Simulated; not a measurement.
# Ca2Sn4O10, PBE: a self-consistent calculation at fixed positions

Program: an electronic-structure code (development build), plane waves with its own PAW datasets. The cell is a known structure type with other elements put in, then strained and with its atoms displaced. It was generated, and needn't be a real material.

## Input

Lengths are in Å, energies in eV and positions fractional. Keys for the starting density, mixing and convergence are left out.

```yaml
crystal:
  lattice:
    - [-7.487673, 0.306135, -0.081382]
    - [-1.158089, -4.519623, 3.064252]
    - [-1.537763, 4.795, 3.299897]
  atoms:
    - { symbol: Ca, position: [0.74936, 0.823474, 0.148151] }
    - { symbol: Ca, position: [0.245555, 0.162622, 0.842572] }
    - { symbol: Sn, position: [0.503862, 0.49922, 0.498619] }
    - { symbol: Sn, position: [0.999425, 0.495474, 0.493006] }
    - { symbol: Sn, position: [0.247814, 0.804421, 0.193371] }
    - { symbol: Sn, position: [0.752755, 0.173569, 0.807045] }
    - { symbol: O, position: [0.246094, 0.414917, 0.588498] }
    - { symbol: O, position: [0.746978, 0.584793, 0.415631] }
    - { symbol: O, position: [0.079575, 0.109713, 0.249905] }
    - { symbol: O, position: [0.410451, 0.758014, 0.895855] }
    - { symbol: O, position: [0.917075, 0.888894, 0.744595] }
    - { symbol: O, position: [0.584795, 0.231137, 0.103414] }
    - { symbol: O, position: [0.630318, 0.166392, 0.597571] }
    - { symbol: O, position: [0.880173, 0.401121, 0.827496] }
    - { symbol: O, position: [0.375597, 0.837085, 0.406452] }
    - { symbol: O, position: [0.123442, 0.601711, 0.181895] }
kpoints:
  mp_grid: { grid: [3, 4, 4], shift: [0.5, 0.0, 0.0] }
magnetization:
  spin_polarized: false
scf:
  occupations: { method: fermi_dirac }
  lower_state_search: "off"
hamiltonian:
  pseudopotentials: { kind: paw }
  xc: pbe
basis:
  ecutwfc: 420
```

## Result

- Free energy: -33401.4213 eV per cell, -2087.5888 eV per atom (its zero depends on the PAW datasets)
- Energy extrapolated to zero smearing: -33401.4213 eV per cell
- Valence electrons: 136
- k-points at the start of the run: 26
- Spin: not polarised

Electrons near each atom are the smooth valence density's integral over a sphere (radii in Å: Ca 1.40, Sn 1.40, O 0.95). The spheres may overlap, only waves up to 11 Å⁻¹ are summed, and the values aren't ionic charges.

| Atom | Electrons |
|---|---|
| Ca 1 | 8.39 |
| Ca 2 | 8.38 |
| Sn 3 | 12.46 |
| Sn 4 | 12.42 |
| Sn 5 | 15.02 |
| Sn 6 | 14.95 |
| O 7 | 5.69 |
| O 8 | 5.74 |
| O 9 | 5.82 |
| O 10 | 5.82 |
| O 11 | 5.91 |
| O 12 | 5.82 |
| O 13 | 5.83 |
| O 14 | 5.90 |
| O 15 | 5.80 |
| O 16 | 6.09 |

Long-wave Fourier components of the smooth valence density, as its integral over the cell times exp(-iG·r), in electrons:

| h k l | d, Å | Re | Im |
|---|---|---|---|
| 1 0 0 | 6.918 | 1.06 | 0.35 |
| 0 0 1 | 5.394 | -10.8 | -0.20 |
| 1 0 1 | 5.237 | -13.2 | -0.13 |
| 0 1 0 | 5.138 | -9.12 | 0.62 |
| 1 1 0 | 4.798 | 10.8 | 0.12 |
| 0 1 -1 | 4.641 | -0.71 | -1.33 |
| 1 -1 1 | 3.957 | -12.7 | 1.41 |
| 1 1 -1 | 3.759 | 11.2 | 0.69 |
| 1 0 -1 | 3.675 | 16.0 | -0.03 |
| 1 -1 0 | 3.673 | -16.4 | 1.23 |
| 2 0 1 | 3.528 | -36.5 | -0.46 |
| 2 0 0 | 3.459 | -12.7 | -0.89 |
| 1 1 1 | 3.433 | -1.93 | 0.70 |
| 2 1 0 | 3.319 | -34.3 | -0.75 |

This state isn't known to be the ground state.
